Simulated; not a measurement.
# Er2F6VLi, PBE +U: a self-consistent calculation at fixed positions

Program: an electronic-structure code (development build), plane waves with its own PAW datasets. The cell is a known structure type with other elements put in, at an estimated volume. It was generated, and needn't be a real material.

## Input

Lengths are in Å, energies in eV and positions fractional. Keys for the starting density, mixing and convergence are left out.

```yaml
crystal:
  lattice:
    - [0.0, 3.943335, 3.943335]
    - [3.943335, 0.0, 3.943335]
    - [3.943335, 3.943335, 0.0]
  atoms:
    - { symbol: Er, position: [0.25, 0.25, 0.25] }
    - { symbol: Er, position: [0.75, 0.75, 0.75] }
    - { symbol: F, position: [0.762, 0.238, 0.238] }
    - { symbol: F, position: [0.238, 0.762, 0.238] }
    - { symbol: F, position: [0.238, 0.762, 0.762] }
    - { symbol: F, position: [0.762, 0.238, 0.762] }
    - { symbol: F, position: [0.238, 0.238, 0.762] }
    - { symbol: F, position: [0.762, 0.762, 0.238] }
    - { symbol: V, position: [0.0, 0.0, 0.0] }
    - { symbol: Li, position: [0.5, 0.5, 0.5] }
kpoints:
  mp_grid: { grid: [4, 4, 4], shift: [0.0, 0.0, 0.0] }
magnetization:
  spin_polarized: true
scf:
  occupations: { method: fermi_dirac }
hamiltonian:
  pseudopotentials: { kind: paw }
  xc: pbe
  hubbard:
    projectors: all-electron-ortho-atomic
    sites: [{ species: Er, l: f, u_eff: 3.73 }]
basis:
  ecutwfc: 420
```

## Result

- Free energy: -32149.8157 eV per cell, -3214.9816 eV per atom (its zero depends on the PAW datasets)
- Energy extrapolated to zero smearing: -32149.7778 eV per cell
- Valence electrons: 102
- k-points at the start of the run: 36 (the crystal's symmetry wasn't imposed)
- Spin: collinear
- Total spin moment of the cell: about 7.4 μB

Electrons near each atom are the smooth valence density's integral over a sphere (radii in Å: Er 1.40, F 0.96, V 1.40, Li 1.40). The spheres may overlap, only waves up to 11 Å⁻¹ are summed, and the values aren't ionic charges. The spin moments are the program's own, from other spheres that don't overlap.

| Atom | Electrons | Spin moment, μB |
|---|---|---|
| Er 1 | 19.98 | 2.07 |
| Er 2 | 19.98 | 2.07 |
| F 3 | 6.77 | 0.03 |
| F 4 | 6.77 | 0.03 |
| F 5 | 6.77 | 0.03 |
| F 6 | 6.77 | 0.03 |
| F 7 | 6.77 | 0.03 |
| F 8 | 6.77 | 0.03 |
| V 9 | 14.03 | 1.93 |
| Li 10 | 3.29 | 0.00 |

Long-wave Fourier components of the smooth valence density, as its integral over the cell times exp(-iG·r), in electrons:

| h k l | d, Å | Re | Im |
|---|---|---|---|
| 0 0 1 | 4.553 | 11.1 | 0.00 |
| 0 1 0 | 4.553 | 11.1 | 0.00 |
| 1 0 0 | 4.553 | 11.1 | 0.00 |
| 1 1 1 | 4.553 | 11.1 | 0.00 |
| 0 1 1 | 3.943 | -9.46 | 0.00 |
| 1 0 1 | 3.943 | -9.48 | 0.00 |
| 1 1 0 | 3.943 | -9.48 | 0.00 |
| 0 1 -1 | 2.788 | 27.5 | 0.00 |
| 1 0 -1 | 2.788 | 27.5 | 0.00 |
| 1 1 2 | 2.788 | 27.5 | 0.00 |
| 1 2 1 | 2.788 | 27.5 | 0.00 |
| 1 -1 0 | 2.788 | 27.5 | 0.00 |
| 2 1 1 | 2.788 | 27.5 | 0.00 |
| 0 1 2 | 2.378 | 4.72 | 0.00 |

This state isn't known to be the ground state. An open f shell has many self-consistent states, and a run often ends in a higher one.
